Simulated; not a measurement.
# Be2O2, r2SCAN: a self-consistent calculation at fixed positions

Program: an electronic-structure code (development build), plane waves with its own PAW datasets. The cell matches entry 9014858 of the Crystallography Open Database, at 1.015 times its volume per atom.

## Input

Lengths are in Å, energies in eV and positions fractional. Keys for the starting density, mixing and convergence are left out.

```yaml
crystal:
  lattice:
    - [2.71195591, 0.0, 0.0]
    - [-1.35597796, 2.34862638, 0.0]
    - [0.0, 0.0, 4.39975473]
  atoms:
    - { symbol: Be, position: [0.33333, 0.66667, 0.0] }
    - { symbol: Be, position: [0.66666, 0.33333, 0.5] }
    - { symbol: O, position: [0.33333, 0.66667, 0.3772] }
    - { symbol: O, position: [0.66666, 0.33333, 0.8772] }
kpoints:
  mp_grid: { grid: [8, 8, 4], shift: [0.0, 0.0, 0.0] }
magnetization:
  spin_polarized: false
scf:
  occupations: { method: tetrahedron }
  lower_state_search: "off"
hamiltonian:
  pseudopotentials: { kind: paw }
  xc: r2scan
basis:
  ecutwfc: 500
```

## Result

- Free energy: -1330.5417 eV per cell, -332.6354 eV per atom (its zero depends on the PAW datasets)
- Valence electrons: 16
- k-points at the start of the run: 30
- Spin: not polarised

Electrons near each atom are the smooth valence density's integral over a sphere (radii in Å: Be 1.31, O 0.95). The spheres may overlap, only waves up to 11 Å⁻¹ are summed, and the values aren't ionic charges.

| Atom | Electrons |
|---|---|
| Be 1 | 4.30 |
| Be 2 | 4.30 |
| O 3 | 5.96 |
| O 4 | 5.96 |

Long-wave Fourier components of the smooth valence density, as its integral over the cell times exp(-iG·r), in electrons:

| h k l | d, Å | Re | Im |
|---|---|---|---|
| 0 1 0 | 2.349 | -4.02 | 0.00 |
| 1 0 0 | 2.349 | -4.02 | 0.00 |
| 1 -1 0 | 2.349 | -4.02 | 0.00 |
| 0 0 2 | 2.200 | 0.54 | 7.05 |
| 0 1 1 | 2.072 | 3.94 | -3.83 |
| 0 1 -1 | 2.072 | -3.94 | -3.83 |
| 1 0 1 | 2.072 | -3.94 | 3.83 |
| 1 0 -1 | 2.072 | 3.94 | 3.83 |
| 1 -1 1 | 2.072 | 3.94 | -3.83 |
| 1 -1 -1 | 2.072 | -3.94 | -3.83 |
| 0 1 2 | 1.606 | -0.06 | -2.10 |
| 0 1 -2 | 1.606 | -0.06 | 2.10 |
| 1 0 2 | 1.606 | -0.06 | -2.10 |
| 1 0 -2 | 1.606 | -0.06 | 2.10 |

This state isn't known to be the ground state.
